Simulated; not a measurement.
# Sm6Au2, PBE: a self-consistent calculation at fixed positions

Program: an electronic-structure code (development build), plane waves with its own PAW datasets. The cell is a known structure type with other elements put in, at an estimated volume. It was generated, and needn't be a real material.

## Input

Lengths are in Å, energies in eV and positions fractional. Keys for the starting density, mixing and convergence are left out.

```yaml
crystal:
  lattice:
    - [6.11323669, 0.0, 0.0]
    - [0.0, 6.11323669, 0.0]
    - [0.0, 0.0, 6.11323669]
  atoms:
    - { symbol: Sm, position: [0.25, 0.0, 0.5], spin: 5.0 }
    - { symbol: Sm, position: [0.5, 0.75, 0.0], spin: -5.0 }
    - { symbol: Sm, position: [0.75, 0.0, 0.5], spin: 5.0 }
    - { symbol: Sm, position: [0.5, 0.25, 0.0], spin: -5.0 }
    - { symbol: Sm, position: [0.0, 0.5, 0.75], spin: 5.0 }
    - { symbol: Sm, position: [0.0, 0.5, 0.25], spin: -5.0 }
    - { symbol: Au, position: [0.0, 0.0, 0.0], spin: 0.0 }
    - { symbol: Au, position: [0.5, 0.5, 0.5], spin: 0.0 }
kpoints:
  mp_grid: { grid: [3, 3, 3], shift: [0.5, 0.5, 0.5] }
magnetization:
  spin_polarized: true
scf:
  occupations: { method: cold, width: 0.0171 }
hamiltonian:
  pseudopotentials: { kind: paw }
  xc: pbe
basis:
  ecutwfc: 420
```

## Result

- Free energy: -75767.4443 eV per cell, -9470.9305 eV per atom (its zero depends on the PAW datasets)
- Energy extrapolated to zero smearing: -75767.4442 eV per cell
- Valence electrons: 134
- k-points at the start of the run: 8
- Spin: collinear
- Total spin moment of the cell: about -0.2 μB

Electrons near each atom are the smooth valence density's integral over a sphere (radii in Å: Sm 1.40, Au 1.40). The spheres may overlap, only waves up to 11 Å⁻¹ are summed, and the values aren't ionic charges. The spin moments are the program's own, from other spheres that don't overlap.

| Atom | Electrons | Spin moment, μB |
|---|---|---|
| Sm 1 | 13.85 | 5.83 |
| Sm 2 | 13.85 | -5.86 |
| Sm 3 | 13.85 | 5.83 |
| Sm 4 | 13.85 | -5.86 |
| Sm 5 | 13.83 | 5.62 |
| Sm 6 | 13.83 | -5.65 |
| Au 7 | 17.77 | 0.00 |
| Au 8 | 17.77 | 0.00 |

Long-wave Fourier components of the smooth valence density, as its integral over the cell times exp(-iG·r), in electrons:

| h k l | d, Å | Re | Im |
|---|---|---|---|
| 0 1 1 | 4.323 | 6.90 | 0.00 |
| 0 1 -1 | 4.323 | 6.90 | 0.00 |
| 1 0 1 | 4.323 | 6.90 | 0.01 |
| 1 0 -1 | 4.323 | 6.90 | -0.01 |
| 1 1 0 | 4.323 | 6.91 | 0.00 |
| 1 -1 0 | 4.323 | 6.91 | 0.00 |
| 0 0 2 | 3.057 | 41.9 | -0.03 |
| 0 2 0 | 3.057 | 41.8 | 0.00 |
| 2 0 0 | 3.057 | 41.8 | 0.00 |
| 0 1 2 | 2.734 | 31.8 | 0.01 |
| 0 1 -2 | 2.734 | 31.8 | -0.01 |
| 0 2 1 | 2.734 | -31.8 | -0.01 |
| 0 2 -1 | 2.734 | -31.8 | 0.01 |
| 1 0 2 | 2.734 | -31.8 | -0.01 |

A later search on this cell and these settings reached a state 55 meV per atom lower, so the state above isn't the ground state. An open f shell has many self-consistent states, and a run often ends in a higher one.
